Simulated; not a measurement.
# Rb2F5Ge, r2SCAN: a self-consistent calculation at fixed positions

Program: an electronic-structure code (development build), plane waves with its own PAW datasets. The cell is a crystal's, with a point defect. It was generated, and needn't be a real material.

## Input

Lengths are in Å, energies in eV and positions fractional. Keys for the starting density, mixing and convergence are left out.

```yaml
crystal:
  lattice:
    - [6.034898, -0.002968, -0.071836]
    - [-3.020019, 5.277228, -0.176803]
    - [-0.059123, -0.202159, 4.613867]
  atoms:
    - { symbol: Rb, position: [0.337819, 0.666666, 0.718078] }
    - { symbol: Rb, position: [0.659978, 0.336958, 0.379777] }
    - { symbol: F, position: [0.183416, 0.883532, 0.221405] }
    - { symbol: F, position: [0.152839, 0.302324, 0.235554] }
    - { symbol: F, position: [0.71751, 0.857193, 0.216668] }
    - { symbol: F, position: [0.83059, 0.191076, 0.798967] }
    - { symbol: F, position: [0.310072, 0.160308, 0.773744] }
    - { symbol: Ge, position: [0.025375, 0.009393, 0.990943] }
kpoints:
  mp_grid: { grid: [4, 4, 4], shift: [0.5, 0.0, 0.5] }
magnetization:
  spin_polarized: false
scf:
  occupations: { method: fermi_dirac }
  lower_state_search: "off"
hamiltonian:
  pseudopotentials: { kind: paw }
  xc: r2scan
total_charge: 2
basis:
  ecutwfc: 500
```

## Result

- Free energy: -14917.8512 eV per cell, -1864.7314 eV per atom (its zero depends on the PAW datasets)
- Energy extrapolated to zero smearing: -14917.7162 eV per cell
- Valence electrons: 65
- k-points at the start of the run: 32
- Spin: not polarised

Electrons near each atom are the smooth valence density's integral over a sphere (radii in Å: Rb 1.40, F 0.96, Ge 1.40). The spheres may overlap, only waves up to 11 Å⁻¹ are summed, and the values aren't ionic charges.

| Atom | Electrons |
|---|---|
| Rb 1 | 7.41 |
| Rb 2 | 7.41 |
| F 3 | 6.62 |
| F 4 | 6.60 |
| F 5 | 6.54 |
| F 6 | 6.48 |
| F 7 | 6.62 |
| Ge 8 | 13.35 |

Long-wave Fourier components of the smooth valence density, as its integral over the cell times exp(-iG·r), in electrons:

| h k l | d, Å | Re | Im |
|---|---|---|---|
| 0 1 0 | 5.261 | 17.4 | -8.99 |
| 1 -1 0 | 5.240 | 11.0 | 2.56 |
| 1 0 0 | 5.228 | 10.1 | -7.24 |
| 0 0 1 | 4.601 | 11.3 | -4.15 |
| 0 1 -1 | 3.617 | 9.38 | 1.46 |
| 1 0 -1 | 3.568 | 10.0 | 0.88 |
| 1 -1 1 | 3.493 | 8.77 | -3.35 |
| 1 -1 -1 | 3.423 | 15.3 | 8.06 |
| 1 0 1 | 3.350 | 16.1 | -7.34 |
| 0 1 1 | 3.328 | 20.4 | -0.59 |
| 1 -2 0 | 3.036 | 13.7 | -2.64 |
| 1 1 0 | 3.029 | 12.6 | -5.23 |
| 2 -1 0 | 3.017 | 2.01 | -2.73 |
| 1 1 -1 | 2.635 | 4.79 | -8.23 |

This state isn't known to be the ground state.
